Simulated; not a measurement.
# Sr2F2Bi2S4, a composed functional: a self-consistent calculation at fixed positions

Program: an electronic-structure code (development build), plane waves with its own PAW datasets. The cell is a slab in vacuum. It was generated, and needn't be a real material.

## Input

Lengths are in Å, energies in eV and positions fractional. Keys for the starting density, mixing and convergence are left out.

```yaml
crystal:
  lattice:
    - [4.080551, 0.0, 0.0]
    - [-0.001737, 4.082782, 0.0]
    - [0.0, 0.0, 29.66837657]
  atoms:
    - { symbol: Sr, position: [0.254657, 0.252204, 0.3790904] }
    - { symbol: Sr, position: [0.777121, 0.780785, 0.28650034] }
    - { symbol: F, position: [0.751984, 0.224659, 0.33540101] }
    - { symbol: F, position: [0.325585, 0.78255, 0.33073241] }
    - { symbol: Bi, position: [0.352434, 0.264526, 0.61826855] }
    - { symbol: Bi, position: [0.760882, 0.726934, 0.5066569] }
    - { symbol: S, position: [0.22959, 0.29187, 0.50652373] }
    - { symbol: S, position: [0.776955, 0.752645, 0.61392555] }
    - { symbol: S, position: [0.236344, 0.205968, 0.71349966] }
    - { symbol: S, position: [0.718365, 0.7429, 0.42442476] }
kpoints:
  mp_grid: { grid: [5, 5, 1], shift: [0.5, 0.0, 0.0] }
magnetization:
  spin_polarized: false
scf:
  occupations: { method: methfessel_paxton, width: 0.0164 }
  lower_state_search: "off"
hamiltonian:
  pseudopotentials: { kind: paw }
  xc: { exchange: { rpbe: 0.75, pbe: 0.25 }, correlation: lda }
efield:
  axis: 3
  dipole_correction: true
basis:
  ecutwfc: 420
```

## Result

- Free energy: -37529.8634 eV per cell, -3752.9863 eV per atom (its zero depends on the PAW datasets)
- Energy extrapolated to zero smearing: -37529.8630 eV per cell
- Valence electrons: 88
- k-points at the start of the run: 13
- Spin: not polarised

Electrons near each atom are the smooth valence density's integral over a sphere (radii in Å: Sr 1.40, F 0.96, Bi 1.40, S 1.32). The spheres may overlap, only waves up to 11 Å⁻¹ are summed, and the values aren't ionic charges.

| Atom | Electrons |
|---|---|
| Sr 1 | 8.05 |
| Sr 2 | 8.05 |
| F 3 | 6.78 |
| F 4 | 6.78 |
| Bi 5 | 12.63 |
| Bi 6 | 12.74 |
| S 7 | 5.34 |
| S 8 | 5.32 |
| S 9 | 4.86 |
| S 10 | 5.47 |

Long-wave Fourier components of the smooth valence density, as the integral over the cell of the density times exp(-iG·r), in electrons:

| h k l | d, Å | Re | Im |
|---|---|---|---|
| 0 0 1 | 29.668 | -59.2 | -10.6 |
| 0 0 2 | 14.834 | 5.38 | 6.11 |
| 0 0 3 | 9.889 | 20.2 | 8.19 |
| 0 0 4 | 7.417 | -8.33 | -14.9 |
| 0 0 5 | 5.934 | -10.5 | 6.38 |
| 0 0 6 | 4.945 | 15.8 | 8.01 |
| 0 0 7 | 4.238 | -15.1 | -13.7 |
| 0 1 0 | 4.083 | 0.84 | 0.22 |
| 1 0 0 | 4.081 | -6.65 | 2.65 |
| 0 1 1 | 4.045 | 12.6 | -3.86 |
| 0 1 -1 | 4.045 | -9.16 | 1.46 |
| 1 0 1 | 4.043 | 14.8 | -4.53 |
| 1 0 -1 | 4.043 | -5.56 | -1.76 |
| 0 1 2 | 3.936 | -12.3 | 8.15 |

This state isn't known to be the ground state.
